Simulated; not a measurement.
# O3BaTi, a composed functional: a self-consistent calculation at fixed positions

Program: an electronic-structure code (development build), plane waves with its own PAW datasets. The cell is a known structure type with other elements put in, at an estimated volume. It was generated, and needn't be a real material.

## Input

Lengths are in Å, energies in eV and positions fractional. Keys for the starting density, mixing and convergence are left out.

```yaml
crystal:
  lattice:
    - [4.147311, 0.0, 0.0]
    - [0.0, 4.147311, 0.0]
    - [0.0, 0.0, 4.147311]
  atoms:
    - { symbol: O, position: [0.0, 0.5, 0.5] }
    - { symbol: O, position: [0.5, 0.0, 0.5] }
    - { symbol: O, position: [0.5, 0.5, 0.0] }
    - { symbol: Ba, position: [0.0, 0.0, 0.0] }
    - { symbol: Ti, position: [0.5, 0.5, 0.5], spin: 1.0 }
kpoints:
  mp_grid: { grid: [3, 3, 3], shift: [0, 0, 0] }
magnetization:
  spin_polarized: true
scf:
  occupations: { method: fermi_dirac }
hamiltonian:
  pseudopotentials: { kind: paw }
  xc:
    exchange: pbe
    correlation: pbe
    exx: [{ coeff: 0.169, omega: 0.471 }, { coeff: 0.13 }]
basis:
  ecutwfc: 420
```

## Result

The hybrid ran on the mesh above. Its free energy and density were then corrected to a 4×4×4 mesh, by adding the change that a PBE run showed between the two meshes.

- Free energy: -10161.3727 eV per cell, -2032.2745 eV per atom (its zero depends on the PAW datasets)
- Valence electrons: 40
- k-points at the start of the run: 4
- Spin: collinear, with every site's spin moment under 0.01 μB

Electrons near each atom are the smooth valence density's integral over a sphere (radii in Å: O 0.95, Ba 1.40, Ti 1.40). The spheres may overlap, only waves up to 11 Å⁻¹ are summed, and the values aren't ionic charges.

| Atom | Electrons |
|---|---|
| O 1 | 5.66 |
| O 2 | 5.66 |
| O 3 | 5.66 |
| Ba 4 | 7.36 |
| Ti 5 | 11.11 |

Long-wave Fourier components of the smooth valence density, as its integral over the cell times exp(-iG·r), in electrons:

| h k l | d, Å | Re | Im |
|---|---|---|---|
| 0 0 1 | 4.147 | -8.50 | 0.00 |
| 0 1 0 | 4.147 | -8.50 | 0.00 |
| 1 0 0 | 4.147 | -8.50 | 0.00 |
| 0 1 1 | 2.933 | 5.73 | 0.00 |
| 0 1 -1 | 2.933 | 5.73 | 0.00 |
| 1 0 1 | 2.933 | 5.73 | 0.00 |
| 1 0 -1 | 2.933 | 5.73 | 0.00 |
| 1 1 0 | 2.933 | 5.73 | 0.00 |
| 1 -1 0 | 2.933 | 5.73 | 0.00 |
| 1 1 1 | 2.394 | 7.51 | 0.00 |
| 1 1 -1 | 2.394 | 7.51 | 0.00 |
| 1 -1 1 | 2.394 | 7.51 | 0.00 |
| 1 -1 -1 | 2.394 | 7.51 | 0.00 |
| 0 0 2 | 2.074 | 15.6 | 0.00 |

This state isn't known to be the ground state.
